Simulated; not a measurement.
# O9BiK, a composed functional: a self-consistent calculation at fixed positions

Program: an electronic-structure code (development build), plane waves with its own PAW datasets. The cell is a known structure type with other elements put in, then strained and with its atoms displaced. It was generated, and needn't be a real material.

## Input

Lengths are in Å, energies in eV and positions fractional. Keys for the starting density, mixing and convergence are left out.

```yaml
crystal:
  lattice:
    - [4.17079, -0.006671, 0.002328]
    - [-0.006671, 4.166075, 0.000189]
    - [0.004694, 0.00038, 8.32491]
  atoms:
    - { symbol: O, position: [0.535925, 0.944989, 0.977624] }
    - { symbol: O, position: [0.072817, 0.504913, 0.010989] }
    - { symbol: O, position: [0.989604, 0.980135, 2.4e-05] }
    - { symbol: O, position: [0.508412, 0.475347, 0.24228] }
    - { symbol: O, position: [0.516291, 0.505013, 0.734692] }
    - { symbol: Bi, position: [0.504987, 0.530459, 0.492761] }
    - { symbol: O, position: [0.016104, 0.526867, 0.24908] }
    - { symbol: O, position: [0.483302, 0.001329, 0.24529] }
    - { symbol: O, position: [0.932802, 0.483434, 0.728794] }
    - { symbol: O, position: [0.492701, 0.997616, 0.748043] }
    - { symbol: K, position: [0.000163, 0.002817, 0.506222] }
kpoints:
  mp_grid: { grid: [4, 4, 2], shift: [0.5, 0.0, 0.0] }
magnetization:
  spin_polarized: false
scf:
  occupations: { method: fermi_dirac }
  lower_state_search: "off"
hamiltonian:
  pseudopotentials: { kind: paw }
  xc: { exchange: r2scan, correlation: pbesol }
total_charge: 1
basis:
  ecutwfc: 500
```

## Result

- Free energy: -19063.1654 eV per cell, -1733.0150 eV per atom (its zero depends on the PAW datasets)
- Energy extrapolated to zero smearing: -19063.0728 eV per cell
- Valence electrons: 77
- k-points at the start of the run: 16
- Spin: not polarised

Electrons near each atom are the smooth valence density's integral over a sphere (radii in Å: O 0.95, Bi 1.40, K 1.40). The spheres may overlap, only waves up to 11 Å⁻¹ are summed, and the values aren't ionic charges.

| Atom | Electrons |
|---|---|
| O 1 | 5.01 |
| O 2 | 5.00 |
| O 3 | 5.03 |
| O 4 | 5.29 |
| O 5 | 5.39 |
| Bi 6 | 12.79 |
| O 7 | 5.18 |
| O 8 | 5.19 |
| O 9 | 5.27 |
| O 10 | 5.20 |
| K 11 | 7.96 |

Long-wave Fourier components of the smooth valence density, as its integral over the cell times exp(-iG·r), in electrons:

| h k l | d, Å | Re | Im |
|---|---|---|---|
| 0 0 1 | 8.325 | -5.03 | 0.05 |
| 1 0 0 | 4.171 | -9.60 | 1.19 |
| 0 1 0 | 4.166 | -8.79 | 4.00 |
| 0 0 2 | 4.162 | 0.91 | -2.13 |
| 1 0 1 | 3.731 | 4.13 | -1.90 |
| 1 0 -1 | 3.727 | 10.6 | -0.70 |
| 0 1 1 | 3.726 | 8.70 | 2.04 |
| 0 1 -1 | 3.725 | 8.35 | -0.93 |
| 1 -1 0 | 2.952 | 1.36 | 1.56 |
| 1 0 2 | 2.948 | 9.75 | -3.90 |
| 0 1 2 | 2.945 | 8.13 | 6.11 |
| 1 0 -2 | 2.945 | 9.59 | 0.62 |
| 0 1 -2 | 2.944 | 9.45 | 0.99 |
| 1 1 0 | 2.943 | 1.26 | -1.43 |

This state isn't known to be the ground state.
